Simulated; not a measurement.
# Mg2Fe4N8, a composed functional: a self-consistent calculation at fixed positions

Program: an electronic-structure code (development build), plane waves with its own PAW datasets. The cell is a slab in vacuum. It was generated, and needn't be a real material.

## Input

Lengths are in Å, energies in eV and positions fractional. Keys for the starting density, mixing and convergence are left out.

```yaml
crystal:
  lattice:
    - [6.05805, 0.0, 0.0]
    - [-0.08612, -8.307091, 0.0]
    - [0.0, 0.0, 18.85587455]
  atoms:
    - { symbol: Mg, position: [0.34001, 0.375412, 0.5387923] }
    - { symbol: Mg, position: [0.873059, 0.614088, 0.54045142] }
    - { symbol: Fe, position: [0.602669, 0.001399, 0.54091647], spin: 4.0 }
    - { symbol: Fe, position: [0.881342, 0.258035, 0.4507879], spin: 4.0 }
    - { symbol: Fe, position: [0.38305, 0.747254, 0.46643934], spin: 4.0 }
    - { symbol: Fe, position: [0.14754, 0.014069, 0.53767735], spin: 4.0 }
    - { symbol: "N", position: [0.110437, 0.730091, 0.53102009] }
    - { symbol: "N", position: [0.380726, 0.493277, 0.45860875] }
    - { symbol: "N", position: [0.883333, 0.489839, 0.45442267] }
    - { symbol: "N", position: [0.626287, 0.239986, 0.53873782] }
    - { symbol: "N", position: [0.37024, 0.998884, 0.47184025] }
    - { symbol: "N", position: [0.102857, 0.259702, 0.53678098] }
    - { symbol: "N", position: [0.614911, 0.740485, 0.54921211] }
    - { symbol: "N", position: [0.903921, 0.990162, 0.45690941] }
kpoints:
  mp_grid: { grid: [3, 2, 1], shift: [0.5, 0.5, 0.0] }
magnetization:
  spin_polarized: true
scf:
  occupations: { method: fermi_dirac }
hamiltonian:
  pseudopotentials: { kind: paw }
  xc: { exchange: rpw86, correlation: lyp }
efield:
  axis: 3
  dipole_correction: true
basis:
  ecutwfc: 420
```

## Result

- Free energy: -24990.3784 eV per cell, -1785.0270 eV per atom (its zero depends on the PAW datasets)
- Energy extrapolated to zero smearing: -24990.2389 eV per cell
- Valence electrons: 124
- k-points at the start of the run: 3
- Spin: collinear
- Total spin moment of the cell: about -0.2 μB

Electrons near each atom are the smooth valence density's integral over a sphere (radii in Å: Mg 1.40, Fe 1.40, N 1.02). The spheres may overlap, only waves up to 11 Å⁻¹ are summed, and the values aren't ionic charges. The spin moments are the program's own, from other spheres that don't overlap.

| Atom | Electrons | Spin moment, μB |
|---|---|---|
| Mg 1 | 10.28 | 0.00 |
| Mg 2 | 10.25 | 0.00 |
| Fe 3 | 15.58 | -2.29 |
| Fe 4 | 15.31 | -2.67 |
| Fe 5 | 15.35 | 2.70 |
| Fe 6 | 15.67 | 2.09 |
| N 7 | 4.64 | 0.37 |
| N 8 | 4.49 | -0.65 |
| N 9 | 4.51 | 0.50 |
| N 10 | 4.56 | -0.41 |
| N 11 | 4.71 | -0.08 |
| N 12 | 4.72 | -0.24 |
| N 13 | 4.60 | 0.24 |
| N 14 | 4.39 | 0.33 |

Long-wave Fourier components of the smooth valence density, as its integral over the cell times exp(-iG·r), in electrons:

| h k l | d, Å | Re | Im |
|---|---|---|---|
| 0 0 1 | 18.856 | -119 | 4.30 |
| 0 0 2 | 9.428 | 104 | -8.20 |
| 0 1 0 | 8.307 | 14.6 | -2.04 |
| 0 1 1 | 7.602 | -15.3 | 6.29 |
| 0 1 -1 | 7.602 | -12.9 | -2.95 |
| 0 0 3 | 6.285 | -82.1 | 11.4 |
| 0 1 2 | 6.233 | 14.8 | -9.22 |
| 0 1 -2 | 6.233 | 10.8 | 7.98 |
| 1 0 0 | 6.058 | -0.32 | -4.06 |
| 1 0 1 | 5.767 | 1.79 | 2.05 |
| 1 0 -1 | 5.767 | -0.77 | 6.74 |
| 1 0 2 | 5.096 | -3.38 | -1.16 |
| 1 0 -2 | 5.096 | 1.30 | -9.45 |
| 0 1 3 | 5.012 | -12.9 | 10.6 |

This state isn't known to be the ground state.
